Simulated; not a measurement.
# AuSe6Ca, HSE06: a self-consistent calculation at fixed positions

Program: an electronic-structure code (development build), plane waves with its own PAW datasets. The cell is a known structure type with other elements put in, at an estimated volume. It was generated, and needn't be a real material.

## Input

Lengths are in Å, energies in eV and positions fractional. Keys for the starting density, mixing and convergence are left out.

```yaml
crystal:
  lattice:
    - [6.387853, 0.0, 0.0]
    - [-3.193927, 5.532052, 0.0]
    - [-3.193927, 1.844017, 6.005887]
  atoms:
    - { symbol: Au, position: [0.0, 0.0, 0.0] }
    - { symbol: Se, position: [0.245, 0.095, 0.79] }
    - { symbol: Se, position: [0.905, 0.36, 0.79] }
    - { symbol: Se, position: [0.64, 0.755, 0.79] }
    - { symbol: Se, position: [0.755, 0.905, 0.21] }
    - { symbol: Se, position: [0.095, 0.64, 0.21] }
    - { symbol: Se, position: [0.36, 0.245, 0.21] }
    - { symbol: Ca, position: [0.5, 0.5, 0.5] }
kpoints:
  mp_grid: { grid: [2, 2, 2], shift: [0, 0, 0] }
magnetization:
  spin_polarized: false
scf:
  occupations: { method: fermi_dirac, width: 0.038 }
hamiltonian:
  pseudopotentials: { kind: paw }
  xc: hse06
basis:
  ecutwfc: 420
```

## Result

The hybrid ran on the mesh above. Its free energy and density were then corrected to a 4×4×3 mesh, by adding the change that a PBE run showed between the two meshes.

- Free energy: -47787.5901 eV per cell, -5973.4488 eV per atom (its zero depends on the PAW datasets)
- Valence electrons: 125
- k-points at the start of the run: 4
- Spin: not polarised

Electrons near each atom are the smooth valence density's integral over a sphere (radii in Å: Au 1.40, Se 1.40, Ca 1.40). The spheres may overlap, only waves up to 11 Å⁻¹ are summed, and the values aren't ionic charges.

| Atom | Electrons |
|---|---|
| Au 1 | 18.71 |
| Se 2 | 14.99 |
| Se 3 | 14.99 |
| Se 4 | 14.99 |
| Se 5 | 14.99 |
| Se 6 | 14.99 |
| Se 7 | 14.99 |
| Ca 8 | 8.62 |

Long-wave Fourier components of the smooth valence density, as its integral over the cell times exp(-iG·r), in electrons:

| h k l | d, Å | Re | Im |
|---|---|---|---|
| 0 0 1 | 6.006 | 29.6 | 0.00 |
| 1 0 0 | 5.288 | 14.1 | 0.00 |
| 1 -1 -1 | 5.288 | 14.1 | 0.00 |
| 0 1 0 | 5.288 | 14.1 | 0.00 |
| 0 1 1 | 4.714 | 32.7 | 0.00 |
| 1 0 -1 | 4.714 | 32.7 | 0.00 |
| 1 -1 0 | 4.714 | 32.7 | 0.00 |
| 0 1 -1 | 3.493 | 12.8 | 0.00 |
| 1 0 1 | 3.493 | 12.8 | 0.00 |
| 1 -1 -2 | 3.493 | 12.8 | 0.00 |
| 1 -2 -1 | 3.194 | -13.8 | 0.00 |
| 1 1 0 | 3.194 | -13.8 | 0.00 |
| 2 -1 -1 | 3.194 | -13.8 | 0.00 |
| 0 1 2 | 3.019 | 5.25 | 0.00 |

This state isn't known to be the ground state.
